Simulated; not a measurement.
# Ba2CaMoO6, PBE: a self-consistent calculation at fixed positions

Program: an electronic-structure code (development build), plane waves with its own PAW datasets. The cell matches entry 1563078 of the Crystallography Open Database, at 1.021 times its volume per atom.

## Input

Lengths are in Å, energies in eV and positions fractional. Keys for the starting density, mixing and convergence are left out.

```yaml
crystal:
  lattice:
    - [0.0, 4.219127, 4.219127]
    - [4.219127, 0.0, 4.219127]
    - [4.219127, 4.219127, 0.0]
  atoms:
    - { symbol: Ba, position: [0.25, 0.25, 0.25] }
    - { symbol: Ba, position: [0.75, 0.75, 0.75] }
    - { symbol: Ca, position: [0.0, 0.0, 0.0] }
    - { symbol: Mo, position: [0.5, 0.5, 0.5] }
    - { symbol: O, position: [0.72814, 0.27186, 0.27186] }
    - { symbol: O, position: [0.27186, 0.72814, 0.27186] }
    - { symbol: O, position: [0.27186, 0.72814, 0.72814] }
    - { symbol: O, position: [0.72814, 0.27186, 0.72814] }
    - { symbol: O, position: [0.27186, 0.27186, 0.72814] }
    - { symbol: O, position: [0.72814, 0.72814, 0.27186] }
kpoints:
  mp_grid: { grid: [4, 4, 4], shift: [0.0, 0.0, 0.0] }
magnetization:
  spin_polarized: false
scf:
  occupations: { method: fermi_dirac }
  lower_state_search: "off"
hamiltonian:
  pseudopotentials: { kind: paw }
  xc: pbe
basis:
  ecutwfc: 420
```

## Result

- Free energy: -22088.6654 eV per cell, -2208.8665 eV per atom (its zero depends on the PAW datasets)
- Energy extrapolated to zero smearing: -22088.6654 eV per cell
- Valence electrons: 80
- k-points at the start of the run: 8
- Spin: not polarised

Electrons near each atom are the smooth valence density's integral over a sphere (radii in Å: Ba 1.40, Ca 1.40, Mo 1.40, O 0.95). The spheres may overlap, only waves up to 11 Å⁻¹ are summed, and the values aren't ionic charges.

| Atom | Electrons |
|---|---|
| Ba 1 | 7.34 |
| Ba 2 | 7.34 |
| Ca 3 | 8.77 |
| Mo 4 | 13.71 |
| O 5 | 5.70 |
| O 6 | 5.70 |
| O 7 | 5.70 |
| O 8 | 5.70 |
| O 9 | 5.70 |
| O 10 | 5.70 |

Long-wave Fourier components of the smooth valence density, as its integral over the cell times exp(-iG·r), in electrons:

| h k l | d, Å | Re | Im |
|---|---|---|---|
| 0 0 1 | 4.872 | -7.42 | 0.00 |
| 0 1 0 | 4.872 | -7.42 | 0.00 |
| 1 0 0 | 4.872 | -7.42 | 0.00 |
| 1 1 1 | 4.872 | -7.42 | 0.00 |
| 0 1 1 | 4.219 | 16.9 | 0.00 |
| 1 0 1 | 4.219 | 16.9 | 0.00 |
| 1 1 0 | 4.219 | 16.9 | 0.00 |
| 0 1 -1 | 2.983 | 11.5 | 0.00 |
| 1 0 -1 | 2.983 | 11.5 | 0.00 |
| 1 1 2 | 2.983 | 11.5 | 0.00 |
| 1 2 1 | 2.983 | 11.5 | 0.00 |
| 1 -1 0 | 2.983 | 11.5 | 0.00 |
| 2 1 1 | 2.983 | 11.5 | 0.00 |
| 0 1 2 | 2.544 | -0.28 | 0.00 |

This state isn't known to be the ground state.
